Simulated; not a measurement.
# SbFe2, r2SCAN: a self-consistent calculation at fixed positions

Program: an electronic-structure code (development build), plane waves with its own PAW datasets. The cell is a known structure type with other elements put in, at an estimated volume. It was generated, and needn't be a real material.

## Input

Lengths are in Å, energies in eV and positions fractional. Keys for the starting density, mixing and convergence are left out.

```yaml
crystal:
  lattice:
    - [0.0, 3.241354, 3.241354]
    - [3.241354, 0.0, 3.241354]
    - [3.241354, 3.241354, 0.0]
  atoms:
    - { symbol: Sb, position: [0.0, 0.0, 0.0] }
    - { symbol: Fe, position: [0.25, 0.25, 0.25] }
    - { symbol: Fe, position: [0.75, 0.75, 0.75] }
kpoints:
  mp_grid: { grid: [5, 5, 5], shift: [0.0, 0.0, 0.0] }
magnetization:
  spin_polarized: false
scf:
  occupations: { method: fermi_dirac }
  lower_state_search: "off"
hamiltonian:
  pseudopotentials: { kind: paw }
  xc: r2scan
basis:
  ecutwfc: 500
```

## Result

- Free energy: -15465.5851 eV per cell, -5155.1950 eV per atom (its zero depends on the PAW datasets)
- Energy extrapolated to zero smearing: -15465.4122 eV per cell
- Valence electrons: 47
- k-points at the start of the run: 10
- Spin: not polarised

Electrons near each atom are the smooth valence density's integral over a sphere (radii in Å: Sb 1.40, Fe 1.40). The spheres may overlap, only waves up to 11 Å⁻¹ are summed, and the values aren't ionic charges.

| Atom | Electrons |
|---|---|
| Sb 1 | 13.10 |
| Fe 2 | 15.15 |
| Fe 3 | 15.15 |

Long-wave Fourier components of the smooth valence density, as its integral over the cell times exp(-iG·r), in electrons:

| h k l | d, Å | Re | Im |
|---|---|---|---|
| 0 0 1 | 3.743 | 10.4 | 0.00 |
| 0 1 0 | 3.743 | 10.4 | 0.00 |
| 1 0 0 | 3.743 | 10.4 | 0.00 |
| 1 1 1 | 3.743 | 10.4 | 0.00 |
| 0 1 1 | 3.241 | -14.3 | 0.00 |
| 1 0 1 | 3.241 | -14.3 | 0.00 |
| 1 1 0 | 3.241 | -14.3 | 0.00 |
| 0 1 -1 | 2.292 | 25.8 | 0.00 |
| 1 0 -1 | 2.292 | 25.8 | 0.00 |
| 1 1 2 | 2.292 | 25.8 | 0.00 |
| 1 2 1 | 2.292 | 25.8 | 0.00 |
| 1 -1 0 | 2.292 | 25.8 | 0.00 |
| 2 1 1 | 2.292 | 25.8 | 0.00 |
| 0 1 2 | 1.955 | 5.59 | 0.00 |

This state isn't known to be the ground state.
